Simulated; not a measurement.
# ClCNd2, revPBE: a self-consistent calculation at fixed positions

Program: an electronic-structure code (development build), plane waves with its own PAW datasets. The cell is disordered. It was generated, and needn't be a real material.

## Input

Lengths are in Å, energies in eV and positions fractional. Keys for the starting density, mixing and convergence are left out.

```yaml
crystal:
  lattice:
    - [4.607686, -0.168329, 0.153622]
    - [-0.751121, 4.087935, 0.048404]
    - [0.294965, -0.142712, 5.01713]
  atoms:
    - { symbol: Cl, position: [0.772145, 0.65456, 0.882936] }
    - { symbol: C, position: [0.895895, 0.213991, 0.855792] }
    - { symbol: Nd, position: [0.334226, 0.000416, 0.00316] }
    - { symbol: Nd, position: [0.871554, 0.406883, 0.371274] }
kpoints:
  mp_grid: { grid: [4, 5, 4], shift: [0.5, 0.5, 0.5] }
magnetization:
  spin_polarized: false
scf:
  occupations: { method: fermi_dirac }
  lower_state_search: "off"
hamiltonian:
  pseudopotentials: { kind: paw }
  xc: revpbe
basis:
  ecutwfc: 420
```

## Result

- Free energy: -16006.2236 eV per cell, -4001.5559 eV per atom (its zero depends on the PAW datasets)
- Energy extrapolated to zero smearing: -16005.6931 eV per cell
- Valence electrons: 39
- k-points at the start of the run: 40
- Spin: not polarised

Electrons near each atom are the smooth valence density's integral over a sphere (radii in Å: Cl 1.28, C 1.06, Nd 1.40). The spheres may overlap, only waves up to 11 Å⁻¹ are summed, and the values aren't ionic charges.

| Atom | Electrons |
|---|---|
| Cl 1 | 6.45 |
| C 2 | 3.57 |
| Nd 3 | 11.65 |
| Nd 4 | 11.61 |

Long-wave Fourier components of the smooth valence density, as its integral over the cell times exp(-iG·r), in electrons:

| h k l | d, Å | Re | Im |
|---|---|---|---|
| 0 0 1 | 5.006 | 9.23 | -1.40 |
| 1 0 0 | 4.487 | 5.06 | 5.58 |
| 0 1 0 | 4.058 | -0.43 | -4.09 |
| 1 0 1 | 3.500 | -5.98 | -8.23 |
| 1 -1 0 | 3.394 | -9.30 | -8.31 |
| 1 0 -1 | 3.202 | -5.14 | -4.36 |
| 0 1 -1 | 3.163 | 12.7 | 0.16 |
| 0 1 1 | 3.142 | 6.94 | 6.51 |
| 1 -1 1 | 2.910 | 0.98 | 0.61 |
| 1 1 0 | 2.732 | -5.01 | -13.4 |
| 1 -1 -1 | 2.718 | 3.30 | -9.28 |
| 0 0 2 | 2.503 | 4.69 | 8.93 |
| 1 1 1 | 2.450 | -4.61 | -2.12 |
| 1 1 -1 | 2.350 | -0.62 | -2.39 |

This state isn't known to be the ground state.
